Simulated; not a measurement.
# Bi2Cl4Cu2S2, LDA +U: a self-consistent calculation at fixed positions

Program: an electronic-structure code (development build), plane waves with its own PAW datasets. The cell is a slab in vacuum. It was generated, and needn't be a real material.

## Input

Lengths are in Å, energies in eV and positions fractional. Keys for the starting density, mixing and convergence are left out.

```yaml
crystal:
  lattice:
    - [4.065851, 0.0, 0.0]
    - [2.189636, 6.407605, 0.0]
    - [0.0, 0.0, 20.25189]
  atoms:
    - { symbol: Bi, position: [0.236469, 0.422133, 0.256999] }
    - { symbol: Bi, position: [0.692657, 0.597279, 0.037076] }
    - { symbol: Cl, position: [0.356854, 0.278263, 0.122292] }
    - { symbol: Cl, position: [0.637927, 0.714386, 0.340274] }
    - { symbol: Cl, position: [0.654606, 0.737587, 0.176614] }
    - { symbol: Cl, position: [0.347586, 0.294153, 0.385453] }
    - { symbol: Cu, position: [0.991832, 0.005872, 0.147571] }
    - { symbol: Cu, position: [0.966587, 0.017169, 0.369062] }
    - { symbol: S, position: [0.930831, 0.148917, 0.257556] }
    - { symbol: S, position: [0.076824, 0.87532, 0.039678] }
kpoints:
  mp_grid: { grid: [5, 3, 1], shift: [0.5, 0.5, 0.0] }
magnetization:
  spin_polarized: false
scf:
  occupations: { method: fermi_dirac }
  lower_state_search: "off"
hamiltonian:
  pseudopotentials: { kind: paw }
  xc: lda
  hubbard:
    projectors: all-electron-ortho-atomic
    sites: [{ species: Cu, l: d, u_eff: 1.36 }]
basis:
  ecutwfc: 420
```

## Result

- Free energy: -43200.6442 eV per cell, -4320.0644 eV per atom (its zero depends on the PAW datasets)
- Energy extrapolated to zero smearing: -43200.5890 eV per cell
- Valence electrons: 108
- k-points at the start of the run: 8
- Spin: not polarised

Electrons near each atom are the smooth valence density's integral over a sphere (radii in Å: Bi 1.40, Cl 1.28, Cu 1.40, S 1.32). The spheres may overlap, only waves up to 11 Å⁻¹ are summed, and the values aren't ionic charges.

| Atom | Electrons |
|---|---|
| Bi 1 | 12.59 |
| Bi 2 | 12.61 |
| Cl 3 | 6.11 |
| Cl 4 | 6.07 |
| Cl 5 | 6.09 |
| Cl 6 | 6.10 |
| Cu 7 | 18.31 |
| Cu 8 | 18.03 |
| S 9 | 5.28 |
| S 10 | 5.18 |

Eigenvalues of the Hubbard occupation matrices (for one spin):

- Cu 7 3d: 0.94 0.99 0.99 0.99 1.00
- Cu 8 3d: 0.96 0.98 0.99 0.99 1.00

Long-wave Fourier components of the smooth valence density, as its integral over the cell times exp(-iG·r), in electrons:

| h k l | d, Å | Re | Im |
|---|---|---|---|
| 0 0 1 | 20.252 | 16.6 | -75.8 |
| 0 0 2 | 10.126 | -14.3 | -5.83 |
| 0 0 3 | 6.751 | 12.5 | -20.8 |
| 0 1 0 | 6.408 | 16.0 | -1.54 |
| 0 1 1 | 6.109 | -13.1 | -2.86 |
| 0 1 -1 | 6.109 | 0.47 | 25.3 |
| 0 1 2 | 5.415 | 2.27 | 13.1 |
| 0 1 -2 | 5.415 | -9.69 | 10.5 |
| 0 0 4 | 5.063 | -22.3 | -7.15 |
| 0 1 3 | 4.647 | -4.19 | -11.8 |
| 0 1 -3 | 4.647 | -13.9 | 23.1 |
| 0 0 5 | 4.050 | 12.7 | 16.2 |
| 0 1 4 | 3.973 | -31.0 | 16.1 |
| 0 1 -4 | 3.973 | -41.7 | -7.48 |

This state isn't known to be the ground state.
